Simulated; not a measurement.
# RbHgN3O6, r2SCAN: a self-consistent calculation at fixed positions

Program: an electronic-structure code (development build), plane waves with its own PAW datasets. The cell is strained, with displaced atoms. It was generated, and needn't be a real material.

## Input

Lengths are in Å, energies in eV and positions fractional. Keys for the starting density, mixing and convergence are left out.

```yaml
crystal:
  lattice:
    - [5.447528, -0.005023, 0.001952]
    - [-0.005023, 5.434947, 0.010128]
    - [0.001952, 0.010128, 5.448438]
  atoms:
    - { symbol: Rb, position: [0.973639, 0.055614, 0.980875] }
    - { symbol: Hg, position: [0.519345, 0.502696, 0.496245] }
    - { symbol: "N", position: [0.000854, 0.516869, 0.502386] }
    - { symbol: "N", position: [0.520868, 0.991779, 0.490691] }
    - { symbol: "N", position: [0.529158, 0.483877, 0.992814] }
    - { symbol: O, position: [0.988321, 0.239797, 0.491349] }
    - { symbol: O, position: [0.991639, 0.751202, 0.523911] }
    - { symbol: O, position: [0.478367, 0.004552, 0.251186] }
    - { symbol: O, position: [0.487453, 0.993096, 0.727918] }
    - { symbol: O, position: [0.249801, 0.554722, 0.020666] }
    - { symbol: O, position: [0.751986, 0.460553, 0.00404] }
kpoints:
  mp_grid: { grid: [4, 4, 4], shift: [0.5, 0.5, 0.0] }
magnetization:
  spin_polarized: false
scf:
  occupations: { method: gaussian, width: 0.2327 }
  lower_state_search: "off"
hamiltonian:
  pseudopotentials: { kind: paw }
  xc: r2scan
basis:
  ecutwfc: 500
```

## Result

- Free energy: -21648.6019 eV per cell, -1968.0547 eV per atom (its zero depends on the PAW datasets)
- Energy extrapolated to zero smearing: -21648.4509 eV per cell
- Valence electrons: 80
- k-points at the start of the run: 32
- Spin: not polarised

Electrons near each atom are the smooth valence density's integral over a sphere (radii in Å: Rb 1.40, Hg 1.40, N 1.02, O 0.95). The spheres may overlap, only waves up to 11 Å⁻¹ are summed, and the values aren't ionic charges.

| Atom | Electrons |
|---|---|
| Rb 1 | 7.48 |
| Hg 2 | 18.54 |
| N 3 | 5.21 |
| N 4 | 5.50 |
| N 5 | 5.35 |
| O 6 | 5.45 |
| O 7 | 5.77 |
| O 8 | 5.70 |
| O 9 | 5.74 |
| O 10 | 5.39 |
| O 11 | 5.93 |

Long-wave Fourier components of the smooth valence density, as its integral over the cell times exp(-iG·r), in electrons:

| h k l | d, Å | Re | Im |
|---|---|---|---|
| 0 0 1 | 5.448 | -15.3 | 0.04 |
| 1 0 0 | 5.447 | -14.2 | 3.86 |
| 0 1 0 | 5.435 | -14.1 | -1.29 |
| 0 1 1 | 3.855 | 4.96 | -1.40 |
| 1 0 1 | 3.854 | 6.53 | 0.03 |
| 1 -1 0 | 3.851 | 3.35 | -0.43 |
| 1 0 -1 | 3.851 | 8.31 | -2.94 |
| 1 1 0 | 3.844 | 9.94 | -3.69 |
| 0 1 -1 | 3.841 | 6.72 | -3.76 |
| 1 -1 -1 | 3.148 | -2.67 | 1.24 |
| 1 1 1 | 3.146 | 3.32 | 0.49 |
| 1 -1 1 | 3.142 | -1.50 | 2.83 |
| 1 1 -1 | 3.136 | 4.03 | -0.25 |
| 0 0 2 | 2.724 | 31.1 | -1.02 |

This state isn't known to be the ground state.
